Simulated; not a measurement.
# Te4In4Br4, a composed functional: a self-consistent calculation at fixed positions

Program: an electronic-structure code (development build), plane waves with its own PAW datasets. The cell is strained, with displaced atoms. It was generated, and needn't be a real material.

## Input

Lengths are in Å, energies in eV and positions fractional. Keys for the starting density, mixing and convergence are left out.

```yaml
crystal:
  lattice:
    - [7.243391, 0.003396, -0.006445]
    - [0.003501, 7.44808, 0.001218]
    - [3.426421, 0.002799, 7.2726]
  atoms:
    - { symbol: Te, position: [0.775835, 0.116453, 0.445533] }
    - { symbol: Te, position: [0.689125, 0.619913, 0.113009] }
    - { symbol: Te, position: [0.235163, 0.847919, 0.556114] }
    - { symbol: Te, position: [0.294849, 0.386311, 0.912892] }
    - { symbol: In, position: [0.856067, 0.287444, 0.118689] }
    - { symbol: In, position: [0.643451, 0.816035, 0.389686] }
    - { symbol: In, position: [0.086866, 0.733502, 0.908713] }
    - { symbol: In, position: [0.317576, 0.230897, 0.602944] }
    - { symbol: Br, position: [0.802868, 0.127036, 0.913247] }
    - { symbol: Br, position: [0.725747, 0.60968, 0.558194] }
    - { symbol: Br, position: [0.229698, 0.896339, 0.09587] }
    - { symbol: Br, position: [0.276095, 0.369864, 0.343864] }
kpoints:
  mp_grid: { grid: [3, 3, 3], shift: [0.5, 0.0, 0.5] }
magnetization:
  spin_polarized: false
scf:
  occupations: { method: fermi_dirac }
  lower_state_search: "off"
hamiltonian:
  pseudopotentials: { kind: paw }
  xc:
    exchange: { pbe: { weight: 1.0, kappa: 1.08, mu: 0.1554 } }
    correlation: { pbe: { weight: 1.0, beta: 0.0804 } }
basis:
  ecutwfc: 420
```

## Result

- Free energy: -60829.1981 eV per cell, -5069.0998 eV per atom (its zero depends on the PAW datasets)
- Energy extrapolated to zero smearing: -60829.1981 eV per cell
- Valence electrons: 144
- k-points at the start of the run: 14
- Spin: not polarised

Electrons near each atom are the smooth valence density's integral over a sphere (radii in Å: Te 1.40, In 1.40, Br 1.40). The spheres may overlap, only waves up to 11 Å⁻¹ are summed, and the values aren't ionic charges.

| Atom | Electrons |
|---|---|
| Te 1 | 14.18 |
| Te 2 | 14.22 |
| Te 3 | 14.17 |
| Te 4 | 14.09 |
| In 5 | 11.71 |
| In 6 | 11.89 |
| In 7 | 11.49 |
| In 8 | 11.43 |
| Br 9 | 6.29 |
| Br 10 | 6.23 |
| Br 11 | 6.10 |
| Br 12 | 6.10 |

Long-wave Fourier components of the smooth valence density, as its integral over the cell times exp(-iG·r), in electrons:

| h k l | d, Å | Re | Im |
|---|---|---|---|
| 0 1 0 | 7.448 | 0.03 | 0.77 |
| 0 0 1 | 7.276 | -2.67 | -6.90 |
| 1 0 0 | 6.555 | 0.19 | 0.69 |
| 1 0 1 | 6.412 | 47.9 | 3.25 |
| 0 1 1 | 5.205 | -23.7 | -1.18 |
| 0 1 -1 | 5.204 | -29.3 | -2.32 |
| 1 1 0 | 4.923 | 4.57 | 1.15 |
| 1 -1 0 | 4.919 | 6.94 | 3.35 |
| 1 1 1 | 4.862 | -14.3 | 2.55 |
| 1 -1 1 | 4.857 | 15.3 | -4.73 |
| 1 0 -1 | 4.082 | -16.3 | -3.90 |
| 1 0 2 | 3.979 | 3.72 | 1.26 |
| 0 2 0 | 3.724 | -29.9 | 5.70 |
| 0 0 2 | 3.638 | 36.3 | -0.86 |

This state isn't known to be the ground state.
